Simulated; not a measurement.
# Ba2O6Mn2, a composed functional: a self-consistent calculation at fixed positions

Program: an electronic-structure code (development build), plane waves with its own PAW datasets. The cell is a slab in vacuum. It was generated, and needn't be a real material.

## Input

Lengths are in Å, energies in eV and positions fractional. Keys for the starting density, mixing and convergence are left out.

```yaml
crystal:
  lattice:
    - [5.769059, 0.0, 0.0]
    - [0.013329, -4.825075, 0.0]
    - [0.0, 0.0, 21.1771913]
  atoms:
    - { symbol: Ba, position: [0.961224, 0.756526, 0.53469992] }
    - { symbol: Ba, position: [0.440468, 0.284137, 0.44059273] }
    - { symbol: O, position: [0.941327, 0.238419, 0.4403923] }
    - { symbol: O, position: [0.718333, 0.718167, 0.40137523] }
    - { symbol: O, position: [0.2195, 0.258195, 0.56688276] }
    - { symbol: O, position: [0.430933, 0.772081, 0.50991201] }
    - { symbol: O, position: [0.738038, 0.251725, 0.55389942] }
    - { symbol: O, position: [0.166083, 0.726354, 0.41154536] }
    - { symbol: Mn, position: [0.444218, 0.037864, 0.59862477] }
    - { symbol: Mn, position: [0.478943, 0.503982, 0.59564656] }
kpoints:
  mp_grid: { grid: [3, 4, 1], shift: [0.5, 0.5, 0.0] }
magnetization:
  spin_polarized: false
scf:
  occupations: { method: fermi_dirac }
  lower_state_search: "off"
hamiltonian:
  pseudopotentials: { kind: paw }
  xc:
    exchange: { pbe: { weight: 1.0, kappa: 1.087, mu: 0.1681 } }
    correlation: pbesol
efield:
  axis: 3
  dipole_correction: true
  amplitude: 0.105
basis:
  ecutwfc: 420
```

## Result

- Free energy: -22976.4003 eV per cell, -2297.6400 eV per atom (its zero depends on the PAW datasets)
- Energy extrapolated to zero smearing: -22976.0338 eV per cell
- Valence electrons: 86
- k-points at the start of the run: 6
- Spin: not polarised

Electrons near each atom are the smooth valence density's integral over a sphere (radii in Å: Ba 1.40, O 0.95, Mn 1.40). The spheres may overlap, only waves up to 11 Å⁻¹ are summed, and the values aren't ionic charges.

| Atom | Electrons |
|---|---|
| Ba 1 | 7.35 |
| Ba 2 | 7.33 |
| O 3 | 5.24 |
| O 4 | 5.20 |
| O 5 | 5.58 |
| O 6 | 5.43 |
| O 7 | 5.46 |
| O 8 | 5.22 |
| Mn 9 | 14.77 |
| Mn 10 | 14.49 |

Long-wave Fourier components of the smooth valence density, as its integral over the cell times exp(-iG·r), in electrons:

| h k l | d, Å | Re | Im |
|---|---|---|---|
| 0 0 1 | 21.177 | -75.4 | 11.4 |
| 0 0 2 | 10.589 | 47.9 | -18.6 |
| 0 0 3 | 7.059 | -13.4 | 19.4 |
| 1 0 0 | 5.769 | -22.8 | -6.72 |
| 1 0 1 | 5.566 | 22.7 | -8.02 |
| 1 0 -1 | 5.566 | 14.1 | 19.3 |
| 0 0 4 | 5.294 | -16.3 | -14.3 |
| 1 0 2 | 5.066 | -13.8 | 18.9 |
| 1 0 -2 | 5.066 | -0.67 | -24.6 |
| 0 1 0 | 4.825 | -2.50 | -2.71 |
| 0 1 1 | 4.705 | 7.82 | 3.92 |
| 0 1 -1 | 4.705 | -3.55 | 1.30 |
| 1 0 3 | 4.467 | 0.19 | -21.7 |
| 1 0 -3 | 4.467 | -11.6 | 20.6 |

This state isn't known to be the ground state.
